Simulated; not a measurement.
# Te2Rb2, PBEsol: a self-consistent calculation at fixed positions

Program: an electronic-structure code (development build), plane waves with its own PAW datasets. The cell is a known structure type with other elements put in, then strained and with its atoms displaced. It was generated, and needn't be a real material.

## Input

Lengths are in Å, energies in eV and positions fractional. Keys for the starting density, mixing and convergence are left out.

```yaml
crystal:
  lattice:
    - [4.706122, -0.077283, 0.037867]
    - [-2.41999, 4.032313, -0.016409]
    - [0.112156, -2.657244, 8.239839]
  atoms:
    - { symbol: Te, position: [0.210116, 0.446166, 0.713947] }
    - { symbol: Te, position: [0.752133, 0.511671, 0.303082] }
    - { symbol: Rb, position: [0.449499, 0.965499, 0.516994] }
    - { symbol: Rb, position: [0.017934, 0.016729, 0.98923] }
kpoints:
  mp_grid: { grid: [5, 5, 3], shift: [0.0, 0.0, 0.5] }
magnetization:
  spin_polarized: false
scf:
  occupations: { method: fermi_dirac, width: 0.0945 }
  lower_state_search: "off"
hamiltonian:
  pseudopotentials: { kind: paw }
  xc: pbesol
basis:
  ecutwfc: 420
```

## Result

- Free energy: -20237.6426 eV per cell, -5059.4106 eV per atom (its zero depends on the PAW datasets)
- Energy extrapolated to zero smearing: -20237.5498 eV per cell
- Valence electrons: 50
- k-points at the start of the run: 38
- Spin: not polarised

Electrons near each atom are the smooth valence density's integral over a sphere (radii in Å: Te 1.40, Rb 1.40). The spheres may overlap, only waves up to 11 Å⁻¹ are summed, and the values aren't ionic charges.

| Atom | Electrons |
|---|---|
| Te 1 | 14.10 |
| Te 2 | 14.03 |
| Rb 3 | 7.59 |
| Rb 4 | 7.47 |

Long-wave Fourier components of the smooth valence density, as its integral over the cell times exp(-iG·r), in electrons:

| h k l | d, Å | Re | Im |
|---|---|---|---|
| 0 0 1 | 8.241 | -8.21 | 1.83 |
| 0 0 2 | 4.120 | -8.68 | 1.68 |
| 1 -1 0 | 4.048 | 1.75 | -0.60 |
| 1 0 0 | 3.953 | 3.27 | -2.02 |
| 0 1 -1 | 3.940 | 1.88 | -2.35 |
| 1 -1 1 | 3.918 | -11.4 | 1.80 |
| 0 1 0 | 3.801 | -11.2 | -2.32 |
| 1 0 -1 | 3.785 | -11.7 | -2.56 |
| 1 -1 -1 | 3.403 | 29.0 | 1.40 |
| 1 0 1 | 3.378 | 28.4 | 2.01 |
| 0 1 -2 | 3.351 | 27.7 | 5.42 |
| 1 -1 2 | 3.183 | 9.10 | -0.06 |
| 0 1 1 | 3.109 | 9.01 | 0.05 |
| 1 0 -2 | 3.086 | 8.21 | -1.44 |

This state isn't known to be the ground state.
